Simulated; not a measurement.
# Sc6RhTe2, a composed functional: a self-consistent calculation at fixed positions

Program: an electronic-structure code (development build), plane waves with its own PAW datasets. The cell is strained, with displaced atoms. It was generated, and needn't be a real material.

## Input

Lengths are in Å, energies in eV and positions fractional. Keys for the starting density, mixing and convergence are left out.

```yaml
crystal:
  lattice:
    - [3.873608, 6.535097, -0.029741]
    - [-4.002584, 6.609561, 0.045708]
    - [-0.037518, 0.004584, 3.794174]
  atoms:
    - { symbol: Sc, position: [0.250256, 0.756939, 0.014373] }
    - { symbol: Sc, position: [0.750302, 0.018724, 0.02553] }
    - { symbol: Sc, position: [0.004677, 0.22625, 0.965249] }
    - { symbol: Sc, position: [0.602762, 0.386654, 0.493972] }
    - { symbol: Sc, position: [0.371591, 0.003929, 0.491102] }
    - { symbol: Sc, position: [0.000576, 0.608319, 0.497024] }
    - { symbol: Rh, position: [0.023879, 0.977095, 0.539005] }
    - { symbol: Te, position: [0.339442, 0.337834, 0.974674] }
    - { symbol: Te, position: [0.642399, 0.666256, 0.005003] }
kpoints:
  mp_grid: { grid: [3, 3, 5], shift: [0.5, 0.0, 0.5] }
magnetization:
  spin_polarized: false
scf:
  occupations: { method: fermi_dirac, width: 0.1018 }
  lower_state_search: "off"
hamiltonian:
  pseudopotentials: { kind: paw }
  xc: { exchange: slater, correlation: lyp }
basis:
  ecutwfc: 420
```

## Result

- Free energy: -32167.6572 eV per cell, -3574.1841 eV per atom (its zero depends on the PAW datasets)
- Energy extrapolated to zero smearing: -32167.5081 eV per cell
- Valence electrons: 115
- k-points at the start of the run: 23
- Spin: not polarised

Electrons near each atom are the smooth valence density's integral over a sphere (radii in Å: Sc 1.40, Rh 1.40, Te 1.40). The spheres may overlap, only waves up to 11 Å⁻¹ are summed, and the values aren't ionic charges.

| Atom | Electrons |
|---|---|
| Sc 1 | 9.82 |
| Sc 2 | 9.62 |
| Sc 3 | 9.70 |
| Sc 4 | 9.60 |
| Sc 5 | 9.57 |
| Sc 6 | 9.47 |
| Rh 7 | 16.46 |
| Te 8 | 14.29 |
| Te 9 | 14.26 |

Long-wave Fourier components of the smooth valence density, as its integral over the cell times exp(-iG·r), in electrons:

| h k l | d, Å | Re | Im |
|---|---|---|---|
| 0 1 0 | 6.812 | 7.13 | 0.88 |
| 1 0 0 | 6.698 | 3.85 | -4.72 |
| 1 1 0 | 6.571 | 11.4 | -1.10 |
| 1 -1 0 | 3.937 | 18.3 | -5.32 |
| 1 2 0 | 3.860 | 20.8 | -2.62 |
| 2 1 0 | 3.797 | 14.8 | 2.54 |
| 0 0 1 | 3.794 | 9.60 | 3.43 |
| 0 2 0 | 3.406 | 3.92 | 0.27 |
| 2 0 0 | 3.349 | 5.93 | -4.41 |
| 0 1 1 | 3.340 | -6.78 | -0.43 |
| 1 0 -1 | 3.323 | -15.3 | -2.29 |
| 0 1 -1 | 3.289 | -12.8 | -2.73 |
| 1 1 1 | 3.288 | -6.92 | 1.15 |
| 2 2 0 | 3.286 | -0.61 | -0.94 |

This state isn't known to be the ground state.
